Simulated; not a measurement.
# BaTiO3, PBE0: a self-consistent calculation at fixed positions

Program: an electronic-structure code (development build), plane waves with its own PAW datasets. The cell matches entry 9014645 of the Crystallography Open Database, at 1.016 times its volume per atom.

## Input

Lengths are in Å, energies in eV and positions fractional. Keys for the starting density, mixing and convergence are left out.

```yaml
crystal:
  lattice:
    - [-4.00604473, 0.0, 0.0]
    - [0.0, -2.85152385, 2.85981638]
    - [0.0, 2.85152385, 2.85981638]
  atoms:
    - { symbol: Ba, position: [0.0, 0.0, 0.0] }
    - { symbol: Ti, position: [0.5, 0.5124, 0.5124], spin: 1.0 }
    - { symbol: O, position: [0.0, 0.4874, 0.4874] }
    - { symbol: O, position: [0.5, 0.99184, 0.50524] }
    - { symbol: O, position: [0.5, 0.50524, 0.99184] }
kpoints:
  mp_grid: { grid: [3, 3, 3], shift: [0, 0, 0] }
magnetization:
  spin_polarized: true
scf:
  occupations: { method: fermi_dirac }
hamiltonian:
  pseudopotentials: { kind: paw }
  xc: pbe0
basis:
  ecutwfc: 420
```

## Result

The hybrid ran on the mesh above. Its free energy and density were then corrected to a 5×5×5 mesh, by adding the change that a PBE run showed between the two meshes.

- Free energy: -10162.9164 eV per cell, -2032.5833 eV per atom (its zero depends on the PAW datasets)
- Valence electrons: 40
- k-points at the start of the run: 8
- Spin: collinear, with every site's spin moment under 0.01 μB

Electrons near each atom are the smooth valence density's integral over a sphere (radii in Å: Ba 1.40, Ti 1.40, O 0.95). The spheres may overlap, only waves up to 11 Å⁻¹ are summed, and the values aren't ionic charges.

| Atom | Electrons |
|---|---|
| Ba 1 | 7.42 |
| Ti 2 | 11.54 |
| O 3 | 5.74 |
| O 4 | 5.74 |
| O 5 | 5.74 |

Long-wave Fourier components of the smooth valence density, as its integral over the cell times exp(-iG·r), in electrons:

| h k l | d, Å | Re | Im |
|---|---|---|---|
| 0 0 1 | 4.038 | -8.45 | 0.71 |
| 0 1 0 | 4.038 | -8.45 | 0.71 |
| 1 0 0 | 4.006 | -8.47 | 0.00 |
| 0 1 1 | 2.860 | 5.37 | -0.56 |
| 0 1 -1 | 2.852 | 5.52 | 0.00 |
| 1 0 1 | 2.844 | 5.46 | -1.27 |
| 1 0 -1 | 2.844 | 5.46 | 1.27 |
| 1 1 0 | 2.844 | 5.46 | -1.27 |
| 1 -1 0 | 2.844 | 5.46 | 1.27 |
| 1 1 1 | 2.328 | 7.26 | 1.62 |
| 1 -1 -1 | 2.328 | 7.26 | -1.62 |
| 1 1 -1 | 2.323 | 7.19 | 0.00 |
| 1 -1 1 | 2.323 | 7.19 | 0.00 |
| 0 0 2 | 2.019 | 14.9 | -0.12 |

This state isn't known to be the ground state. A hybrid can settle in a wrong state on a partly filled d or f shell, so these values are doubtful.
